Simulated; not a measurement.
# I6Cs2Te, PBE: a self-consistent calculation at fixed positions

Program: an electronic-structure code (development build), plane waves with its own PAW datasets. The cell is strained, with displaced atoms. It was generated, and needn't be a real material.

## Input

Lengths are in Å, energies in eV and positions fractional. Keys for the starting density, mixing and convergence are left out.

```yaml
crystal:
  lattice:
    - [0.237529, 5.794508, 5.678684]
    - [5.955162, 0.009847, 5.906367]
    - [5.738555, 5.805582, 0.226455]
  atoms:
    - { symbol: I, position: [0.749114, 0.30512, 0.204857] }
    - { symbol: I, position: [0.270623, 0.740597, 0.269411] }
    - { symbol: I, position: [0.201884, 0.772884, 0.740683] }
    - { symbol: I, position: [0.768443, 0.269972, 0.756775] }
    - { symbol: I, position: [0.24673, 0.213609, 0.750376] }
    - { symbol: I, position: [0.781653, 0.782985, 0.205272] }
    - { symbol: Cs, position: [0.233583, 0.250612, 0.262616] }
    - { symbol: Cs, position: [0.798475, 0.781983, 0.700996] }
    - { symbol: Te, position: [0.990498, 0.992195, 0.997296] }
kpoints:
  mp_grid: { grid: [3, 3, 3], shift: [0.0, 0.0, 0.5] }
magnetization:
  spin_polarized: false
scf:
  occupations: { method: fermi_dirac }
  lower_state_search: "off"
hamiltonian:
  pseudopotentials: { kind: paw }
  xc: pbe
basis:
  ecutwfc: 420
```

## Result

- Free energy: -63403.0474 eV per cell, -7044.7830 eV per atom (its zero depends on the PAW datasets)
- Energy extrapolated to zero smearing: -63403.0465 eV per cell
- Valence electrons: 136
- k-points at the start of the run: 14
- Spin: not polarised

Electrons near each atom are the smooth valence density's integral over a sphere (radii in Å: I 1.40, Cs 1.40, Te 1.40). The spheres may overlap, only waves up to 11 Å⁻¹ are summed, and the values aren't ionic charges.

| Atom | Electrons |
|---|---|
| I 1 | 15.09 |
| I 2 | 15.09 |
| I 3 | 15.15 |
| I 4 | 15.14 |
| I 5 | 15.20 |
| I 6 | 15.34 |
| Cs 7 | 6.68 |
| Cs 8 | 6.70 |
| Te 9 | 14.27 |

Long-wave Fourier components of the smooth valence density, as the integral over the cell of the density times exp(-iG·r), in electrons:

| h k l | d, Å | Re | Im |
|---|---|---|---|
| 1 1 1 | 6.802 | 15.2 | 1.24 |
| 0 1 0 | 6.787 | 16.1 | 1.33 |
| 0 0 1 | 6.448 | 17.5 | 1.17 |
| 1 0 0 | 6.431 | 23.9 | 0.81 |
| 1 0 1 | 5.795 | 28.6 | 17.5 |
| 0 1 1 | 5.714 | 29.0 | 3.88 |
| 1 1 0 | 5.666 | 30.4 | -1.03 |
| 1 2 1 | 4.194 | -2.75 | -4.14 |
| 1 1 2 | 4.076 | -2.88 | 8.53 |
| 1 -1 0 | 4.061 | -2.38 | -9.88 |
| 0 1 -1 | 4.052 | -5.54 | -9.67 |
| 2 1 1 | 4.050 | -4.04 | 15.4 |
| 1 0 -1 | 3.872 | -3.10 | 3.53 |
| 1 2 2 | 3.529 | 21.2 | 2.39 |

This state isn't known to be the ground state.
